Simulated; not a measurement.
# Lu2I2O4CaNi, a composed functional: a self-consistent calculation at fixed positions

Program: an electronic-structure code (development build), plane waves with its own PAW datasets. The cell is a stack of two films. It was generated, and needn't be a real material.

## Input

Lengths are in Å, energies in eV and positions fractional. Keys for the starting density, mixing and convergence are left out.

```yaml
crystal:
  lattice:
    - [3.793932, -0.141231, 0.103209]
    - [-0.128826, 3.715683, 0.003072]
    - [0.391051, 0.012759, 13.628056]
  atoms:
    - { symbol: Lu, position: [0.252724, 0.541302, 0.074523] }
    - { symbol: Lu, position: [0.740154, 0.035658, 0.232191] }
    - { symbol: I, position: [0.769505, 0.080239, 0.623359] }
    - { symbol: I, position: [0.280903, 0.551362, 0.369772] }
    - { symbol: O, position: [0.259807, 0.039305, 0.148308] }
    - { symbol: O, position: [0.796665, 0.524909, 0.151271] }
    - { symbol: Ca, position: [0.926748, 0.368355, 0.787788] }
    - { symbol: Ni, position: [0.403652, 0.871443, 0.903763], spin: 2.0 }
    - { symbol: O, position: [0.892503, 0.841331, 0.905066] }
    - { symbol: O, position: [0.399907, 0.8699, 0.785229] }
kpoints:
  mp_grid: { grid: [5, 5, 2], shift: [0.5, 0.5, 0.5] }
magnetization:
  spin_polarized: true
scf:
  occupations: { method: fermi_dirac }
hamiltonian:
  pseudopotentials: { kind: paw }
  xc: { exchange: r2scan, correlation: pbe }
basis:
  ecutwfc: 500
```

## Result

- Free energy: -54489.1129 eV per cell, -5448.9113 eV per atom (its zero depends on the PAW datasets)
- Energy extrapolated to zero smearing: -54489.0996 eV per cell
- Valence electrons: 136
- k-points at the start of the run: 25
- Spin: collinear
- Total spin moment of the cell: about 0.0 μB

Electrons near each atom are the smooth valence density's integral over a sphere (radii in Å: Lu 1.40, I 1.40, O 0.95, Ca 1.40, Ni 1.38). The spheres may overlap, only waves up to 11 Å⁻¹ are summed, and the values aren't ionic charges. The spin moments are the program's own, from other spheres that don't overlap.

| Atom | Electrons | Spin moment, μB |
|---|---|---|
| Lu 1 | 23.32 | 0.01 |
| Lu 2 | 23.04 | 0.00 |
| I 3 | 15.17 | -0.08 |
| I 4 | 15.17 | 0.00 |
| O 5 | 5.88 | 0.00 |
| O 6 | 5.90 | 0.00 |
| Ca 7 | 8.60 | 0.00 |
| Ni 8 | 18.89 | 0.12 |
| O 9 | 5.68 | 0.00 |
| O 10 | 5.76 | -0.03 |

Long-wave Fourier components of the smooth valence density, as its integral over the cell times exp(-iG·r), in electrons:

| h k l | d, Å | Re | Im |
|---|---|---|---|
| 0 0 1 | 13.612 | 31.3 | -16.7 |
| 0 0 2 | 6.806 | -17.6 | -6.95 |
| 0 0 3 | 4.537 | -7.37 | 7.84 |
| 1 0 0 | 3.782 | -7.60 | -5.49 |
| 0 1 0 | 3.708 | 11.0 | 12.0 |
| 1 0 1 | 3.698 | -9.03 | -19.7 |
| 1 0 -1 | 3.593 | -2.00 | -19.8 |
| 0 1 1 | 3.582 | -6.61 | 28.5 |
| 0 1 -1 | 3.574 | -0.81 | 5.23 |
| 0 0 4 | 3.403 | -26.7 | -1.71 |
| 1 0 2 | 3.388 | 12.3 | -40.2 |
| 0 1 2 | 3.263 | -40.2 | 13.7 |
| 0 1 -2 | 3.250 | -2.32 | 10.9 |
| 1 0 -2 | 3.230 | -18.6 | -18.3 |

This state isn't known to be the ground state.
